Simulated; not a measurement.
# Hg3Sr3O6, PBE with spin-orbit coupling: a self-consistent calculation at fixed positions

Program: an electronic-structure code (development build), plane waves with its own PAW datasets. The cell is strained, with displaced atoms. It was generated, and needn't be a real material.

## Input

Lengths are in Å, energies in eV and positions fractional. Keys for the starting density, mixing and convergence are left out.

```yaml
crystal:
  lattice:
    - [3.623371, 0.058292, -0.005052]
    - [-1.761203, 3.2574, 0.062907]
    - [-0.025031, 0.345425, 18.20173]
  atoms:
    - { symbol: Hg, position: [0.388764, 0.030329, 0.666041] }
    - { symbol: Hg, position: [0.028108, 0.405709, 0.336497] }
    - { symbol: Hg, position: [0.604661, 0.626356, 0.000199] }
    - { symbol: Sr, position: [0.355817, 0.015791, 0.159125] }
    - { symbol: Sr, position: [0.970437, 0.357265, 0.831015] }
    - { symbol: Sr, position: [0.635969, 0.650827, 0.506868] }
    - { symbol: O, position: [0.579396, 0.593158, 0.103826] }
    - { symbol: O, position: [0.380762, 0.020021, 0.76342] }
    - { symbol: O, position: [0.01496, 0.416155, 0.437129] }
    - { symbol: O, position: [0.674223, 0.669419, 0.897883] }
    - { symbol: O, position: [5.7e-05, 0.387114, 0.224813] }
    - { symbol: O, position: [0.390024, 0.03005, 0.565197] }
kpoints:
  mp_grid: { grid: [6, 6, 1], shift: [0.0, 0.0, 0.5] }
magnetization:
  noncollinear: true
  spin_orbit: true
scf:
  occupations: { method: cold, width: 0.1959 }
hamiltonian:
  pseudopotentials: { kind: paw_fr }
  xc: pbe
basis:
  ecutwfc: 420
```

## Result

- Free energy: -55604.0006 eV per cell, -4633.6667 eV per atom (its zero depends on the PAW datasets)
- Energy extrapolated to zero smearing: -55604.0006 eV per cell
- Valence electrons: 126
- k-points at the start of the run: 20
- Spin: spinor wavefunctions, with every site's spin moment under 0.01 μB

Electrons near each atom are the smooth valence density's integral over a sphere (radii in Å: Hg 1.40, Sr 1.40, O 0.95). The spheres may overlap, only waves up to 11 Å⁻¹ are summed, and the values aren't ionic charges.

| Atom | Electrons |
|---|---|
| Hg 1 | 19.47 |
| Hg 2 | 18.99 |
| Hg 3 | 19.14 |
| Sr 4 | 8.35 |
| Sr 5 | 8.23 |
| Sr 6 | 8.30 |
| O 7 | 5.78 |
| O 8 | 5.85 |
| O 9 | 5.77 |
| O 10 | 5.75 |
| O 11 | 5.64 |
| O 12 | 5.82 |

Long-wave Fourier components of the smooth valence density, as the integral over the cell of the density times exp(-iG·r), in electrons:

| h k l | d, Å | Re | Im |
|---|---|---|---|
| 0 0 1 | 18.192 | -0.15 | 0.90 |
| 0 0 2 | 9.096 | 1.22 | -2.05 |
| 0 0 3 | 6.064 | 16.4 | -1.58 |
| 0 0 4 | 4.548 | -2.19 | 0.03 |
| 0 0 5 | 3.638 | 0.65 | 3.56 |
| 0 1 0 | 3.284 | -13.0 | -0.98 |
| 0 1 1 | 3.253 | -16.8 | 42.1 |
| 1 0 0 | 3.215 | -13.0 | -2.20 |
| 0 1 -1 | 3.210 | -6.40 | -10.0 |
| 1 0 1 | 3.174 | -9.38 | -7.01 |
| 1 0 -1 | 3.158 | -17.4 | 38.5 |
| 1 -1 0 | 3.130 | -10.0 | -0.96 |
| 0 1 2 | 3.126 | -9.93 | -6.99 |
| 1 -1 -1 | 3.096 | 6.92 | 1.34 |

This state isn't known to be the ground state.
